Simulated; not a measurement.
# Er2Te6, r2SCAN: a self-consistent calculation at fixed positions

Program: an electronic-structure code (development build), plane waves with its own PAW datasets. The cell matches entry 4110940 of the Crystallography Open Database, at 0.990 times its volume per atom.

## Input

Lengths are in Å, energies in eV and positions fractional. Keys for the starting density, mixing and convergence are left out.

```yaml
crystal:
  lattice:
    - [4.262386, 0.0, 0.0]
    - [2.131193, -12.593729, 0.0]
    - [0.0, 0.0, -4.263881]
  atoms:
    - { symbol: Er, position: [0.3298, 0.3404, 0.25] }
    - { symbol: Er, position: [0.6702, 0.6596, 0.75] }
    - { symbol: Te, position: [0.20566, 0.58868, 0.25] }
    - { symbol: Te, position: [0.79434, 0.41132, 0.75] }
    - { symbol: Te, position: [0.92803, 0.14394, 0.25] }
    - { symbol: Te, position: [0.07197, 0.85606, 0.75] }
    - { symbol: Te, position: [0.42816, 0.14368, 0.75] }
    - { symbol: Te, position: [0.57184, 0.85632, 0.25] }
kpoints:
  mp_grid: { grid: [4, 2, 4], shift: [0.5, 0.5, 0.5] }
magnetization:
  spin_polarized: false
scf:
  occupations: { method: gaussian, width: 0.0124 }
  lower_state_search: standard
hamiltonian:
  pseudopotentials: { kind: paw }
  xc: r2scan
basis:
  ecutwfc: 500
```

## Result

- Free energy: -66169.3769 eV per cell, -8271.1721 eV per atom (its zero depends on the PAW datasets)
- Energy extrapolated to zero smearing: -66169.3745 eV per cell
- Valence electrons: 140
- k-points at the start of the run: 8
- Spin: not polarised

Electrons near each atom are the smooth valence density's integral over a sphere (radii in Å: Er 1.40, Te 1.40). The spheres may overlap, only waves up to 11 Å⁻¹ are summed, and the values aren't ionic charges.

| Atom | Electrons |
|---|---|
| Er 1 | 19.92 |
| Er 2 | 19.92 |
| Te 3 | 14.22 |
| Te 4 | 14.22 |
| Te 5 | 14.09 |
| Te 6 | 14.09 |
| Te 7 | 14.09 |
| Te 8 | 14.09 |

Long-wave Fourier components of the smooth valence density, as its integral over the cell times exp(-iG·r), in electrons:

| h k l | d, Å | Re | Im |
|---|---|---|---|
| 0 1 0 | 12.594 | -11.0 | 0.00 |
| 0 2 0 | 6.297 | -17.1 | 0.00 |
| 1 0 0 | 4.203 | -10.0 | 0.00 |
| 1 1 0 | 4.203 | -10.0 | 0.00 |
| 0 3 0 | 4.198 | -6.15 | 0.00 |
| 0 1 1 | 4.039 | -16.3 | 0.00 |
| 0 1 -1 | 4.039 | 16.3 | 0.00 |
| 1 2 0 | 3.801 | 16.1 | 0.00 |
| 1 -1 0 | 3.801 | 16.1 | 0.00 |
| 0 2 1 | 3.531 | 9.59 | 0.00 |
| 0 2 -1 | 3.531 | -9.59 | 0.00 |
| 1 3 0 | 3.254 | 1.80 | 0.00 |
| 1 -2 0 | 3.254 | 1.80 | 0.00 |
| 0 4 0 | 3.148 | -65.6 | 0.00 |

This state isn't known to be the ground state.
